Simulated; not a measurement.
# La4Se3O4, PBE: a self-consistent calculation at fixed positions

Program: an electronic-structure code (development build), plane waves with its own PAW datasets. The cell is a known structure type with other elements put in, at an estimated volume. It was generated, and needn't be a real material.

## Input

Lengths are in Å, energies in eV and positions fractional. Keys for the starting density, mixing and convergence are left out.

```yaml
crystal:
  lattice:
    - [-8.446354, 0.0, 0.0]
    - [0.0, -3.961767, 0.0]
    - [0.0, 1.980884, 6.353416]
  atoms:
    - { symbol: La, position: [0.0, 0.0, 0.0] }
    - { symbol: La, position: [0.5, 0.01838, 0.03676] }
    - { symbol: La, position: [0.7635, 0.68272, 0.36544] }
    - { symbol: La, position: [0.2365, 0.68272, 0.36544] }
    - { symbol: Se, position: [0.6455, 0.35568, 0.71136] }
    - { symbol: Se, position: [0.3545, 0.35568, 0.71136] }
    - { symbol: Se, position: [0.0, 0.31079, 0.62158] }
    - { symbol: O, position: [0.7544, 0.0874, 0.1748] }
    - { symbol: O, position: [0.2456, 0.0874, 0.1748] }
    - { symbol: O, position: [0.0, 0.5868, 0.1736] }
    - { symbol: O, position: [0.5, 0.615, 0.23] }
kpoints:
  mp_grid: { grid: [2, 5, 3], shift: [0.0, 0.5, 0.5] }
magnetization:
  spin_polarized: false
scf:
  occupations: { method: fermi_dirac }
  lower_state_search: "off"
hamiltonian:
  pseudopotentials: { kind: paw }
  xc: pbe
basis:
  ecutwfc: 420
```

## Result

- Free energy: -43697.9722 eV per cell, -3972.5429 eV per atom (its zero depends on the PAW datasets)
- Energy extrapolated to zero smearing: -43697.9720 eV per cell
- Valence electrons: 116
- k-points at the start of the run: 16
- Spin: not polarised

Electrons near each atom are the smooth valence density's integral over a sphere (radii in Å: La 1.40, Se 1.40, O 0.95). The spheres may overlap, only waves up to 11 Å⁻¹ are summed, and the values aren't ionic charges.

| Atom | Electrons |
|---|---|
| La 1 | 8.40 |
| La 2 | 8.43 |
| La 3 | 8.37 |
| La 4 | 8.37 |
| Se 5 | 15.10 |
| Se 6 | 15.10 |
| Se 7 | 15.13 |
| O 8 | 5.75 |
| O 9 | 5.75 |
| O 10 | 5.77 |
| O 11 | 5.72 |

Long-wave Fourier components of the smooth valence density, as its integral over the cell times exp(-iG·r), in electrons:

| h k l | d, Å | Re | Im |
|---|---|---|---|
| 1 0 0 | 8.446 | -1.40 | 0.00 |
| 0 0 1 | 6.353 | -3.52 | 2.78 |
| 1 0 1 | 5.077 | -4.67 | -5.71 |
| 1 0 -1 | 5.077 | -4.67 | 5.71 |
| 2 0 0 | 4.223 | 6.66 | 0.00 |
| 0 1 0 | 3.782 | -12.8 | -20.8 |
| 0 1 -1 | 3.782 | -12.8 | 20.8 |
| 2 0 1 | 3.517 | 8.13 | 8.32 |
| 2 0 -1 | 3.517 | 8.13 | -8.32 |
| 1 1 0 | 3.452 | 3.85 | 0.80 |
| 1 1 -1 | 3.452 | 3.85 | -0.80 |
| 1 -1 0 | 3.452 | 3.85 | -0.80 |
| 1 -1 1 | 3.452 | 3.85 | 0.80 |
| 0 0 2 | 3.177 | -24.8 | -27.7 |

This state isn't known to be the ground state.
